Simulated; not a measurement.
# B15, PBE: a self-consistent calculation at fixed positions

Program: an electronic-structure code (development build), plane waves with its own PAW datasets. The cell is strained, with displaced atoms. It was generated, and needn't be a real material.

## Input

Lengths are in Å, energies in eV and positions fractional. Keys for the starting density, mixing and convergence are left out.

```yaml
crystal:
  lattice:
    - [2.779391, 1.5956, 4.242752]
    - [-2.5921, 1.619539, 4.103004]
    - [0.114378, -3.416989, 4.253857]
  atoms:
    - { symbol: B, position: [0.501876, 0.489143, 0.509768] }
    - { symbol: B, position: [0.858203, 0.350604, 0.753458] }
    - { symbol: B, position: [0.796473, 0.801599, 0.310387] }
    - { symbol: B, position: [0.365185, 0.780758, 0.821614] }
    - { symbol: B, position: [0.187404, 0.702677, 0.184136] }
    - { symbol: B, position: [0.698995, 0.134592, 0.218123] }
    - { symbol: B, position: [0.178829, 0.197585, 0.683388] }
    - { symbol: B, position: [0.966022, 0.355977, 0.033375] }
    - { symbol: B, position: [0.971924, 0.024175, 0.343189] }
    - { symbol: B, position: [0.347159, 0.98767, 0.984424] }
    - { symbol: B, position: [0.982805, 0.684934, 0.035447] }
    - { symbol: B, position: [0.685027, 0.988661, 0.026135] }
    - { symbol: B, position: [0.965144, 0.041637, 0.679698] }
    - { symbol: B, position: [0.610125, 0.595905, 0.619924] }
    - { symbol: B, position: [0.377189, 0.360464, 0.420241] }
kpoints:
  mp_grid: { grid: [4, 4, 4], shift: [0.0, 0.0, 0.0] }
magnetization:
  spin_polarized: false
scf:
  occupations: { method: fermi_dirac }
  lower_state_search: "off"
hamiltonian:
  pseudopotentials: { kind: paw }
  xc: pbe
basis:
  ecutwfc: 420
```

## Result

- Free energy: -2327.4381 eV per cell, -155.1625 eV per atom (its zero depends on the PAW datasets)
- Energy extrapolated to zero smearing: -2327.3694 eV per cell
- Valence electrons: 45
- k-points at the start of the run: 36
- Spin: not polarised

Electrons near each atom are the smooth valence density's integral over a sphere (radii in Å: B 1.15). The spheres may overlap, only waves up to 11 Å⁻¹ are summed, and the values aren't ionic charges.

| Atom | Electrons |
|---|---|
| B 1 | 3.48 |
| B 2 | 3.88 |
| B 3 | 4.15 |
| B 4 | 3.65 |
| B 5 | 3.60 |
| B 6 | 3.99 |
| B 7 | 4.00 |
| B 8 | 3.12 |
| B 9 | 3.31 |
| B 10 | 3.27 |
| B 11 | 3.77 |
| B 12 | 3.69 |
| B 13 | 3.37 |
| B 14 | 4.32 |
| B 15 | 3.83 |

Long-wave Fourier components of the smooth valence density, as its integral over the cell times exp(-iG·r), in electrons:

| h k l | d, Å | Re | Im |
|---|---|---|---|
| 0 0 1 | 4.717 | 1.24 | -0.34 |
| 1 0 0 | 4.461 | 2.46 | 1.88 |
| 0 1 0 | 4.358 | 2.12 | -0.03 |
| 1 1 1 | 4.194 | 6.28 | 0.50 |
| 1 0 1 | 3.902 | 5.53 | -1.16 |
| 1 1 0 | 3.866 | 3.40 | -0.53 |
| 0 1 1 | 3.724 | 5.91 | 1.00 |
| 0 1 -1 | 2.850 | 1.21 | 3.48 |
| 1 0 -1 | 2.831 | 0.87 | 0.58 |
| 1 1 2 | 2.705 | -3.97 | 0.84 |
| 1 -1 0 | 2.683 | 1.56 | 1.72 |
| 2 1 1 | 2.653 | -5.21 | -0.03 |
| 1 2 1 | 2.554 | -3.82 | 0.18 |
| 1 1 -1 | 2.448 | -8.68 | -0.23 |

This state isn't known to be the ground state.
